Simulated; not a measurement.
# Ca3CeBi2, PBE: a self-consistent calculation at fixed positions

Program: an electronic-structure code (development build), plane waves with its own PAW datasets. The cell is a known structure type with other elements put in, then strained and with its atoms displaced. It was generated, and needn't be a real material.

## Input

Lengths are in Å, energies in eV and positions fractional. Keys for the starting density, mixing and convergence are left out.

```yaml
crystal:
  lattice:
    - [2.564347, 4.419525, 0.003049]
    - [-2.597383, 4.438599, -0.004785]
    - [0.01252, -0.001602, 8.192317]
  atoms:
    - { symbol: Ca, position: [0.326333, 0.319559, 0.652379] }
    - { symbol: Ca, position: [0.67265, 0.671094, 0.346128] }
    - { symbol: Ca, position: [0.99148, 0.012944, 0.501063] }
    - { symbol: Ce, position: [0.004743, 0.998832, 0.004283] }
    - { symbol: Bi, position: [0.345683, 0.327946, 0.249229] }
    - { symbol: Bi, position: [0.655916, 0.671363, 0.749473] }
kpoints:
  mp_grid: { grid: [4, 4, 3], shift: [0.5, 0.5, 0.5] }
magnetization:
  spin_polarized: false
scf:
  occupations: { method: fermi_dirac }
  lower_state_search: "off"
hamiltonian:
  pseudopotentials: { kind: paw }
  xc: pbe
basis:
  ecutwfc: 420
```

## Result

- Free energy: -36821.4770 eV per cell, -6136.9128 eV per atom (its zero depends on the PAW datasets)
- Energy extrapolated to zero smearing: -36821.2133 eV per cell
- Valence electrons: 72
- k-points at the start of the run: 24
- Spin: not polarised

Electrons near each atom are the smooth valence density's integral over a sphere (radii in Å: Ca 1.40, Ce 1.40, Bi 1.40). The spheres may overlap, only waves up to 11 Å⁻¹ are summed, and the values aren't ionic charges.

| Atom | Electrons |
|---|---|
| Ca 1 | 8.59 |
| Ca 2 | 8.59 |
| Ca 3 | 8.54 |
| Ce 4 | 9.26 |
| Bi 5 | 12.99 |
| Bi 6 | 12.99 |

Long-wave Fourier components of the smooth valence density, as its integral over the cell times exp(-iG·r), in electrons:

| h k l | d, Å | Re | Im |
|---|---|---|---|
| 0 0 1 | 8.192 | -8.96 | -0.27 |
| 0 1 0 | 4.474 | -2.28 | -0.76 |
| 1 0 0 | 4.445 | -4.47 | 0.21 |
| 1 1 0 | 4.429 | -4.05 | -0.63 |
| 0 0 2 | 4.096 | -11.9 | -0.68 |
| 0 1 -1 | 3.931 | 11.2 | 0.54 |
| 0 1 1 | 3.922 | -4.58 | 0.81 |
| 1 0 1 | 3.911 | -3.47 | -0.57 |
| 1 0 -1 | 3.903 | 10.2 | -0.57 |
| 1 1 -1 | 3.897 | -4.55 | 0.68 |
| 1 1 1 | 3.895 | 13.1 | -0.24 |
| 0 1 -2 | 3.026 | 28.9 | 0.08 |
| 0 1 2 | 3.017 | 9.97 | -0.96 |
| 1 0 2 | 3.016 | 11.5 | -0.23 |

This state isn't known to be the ground state.
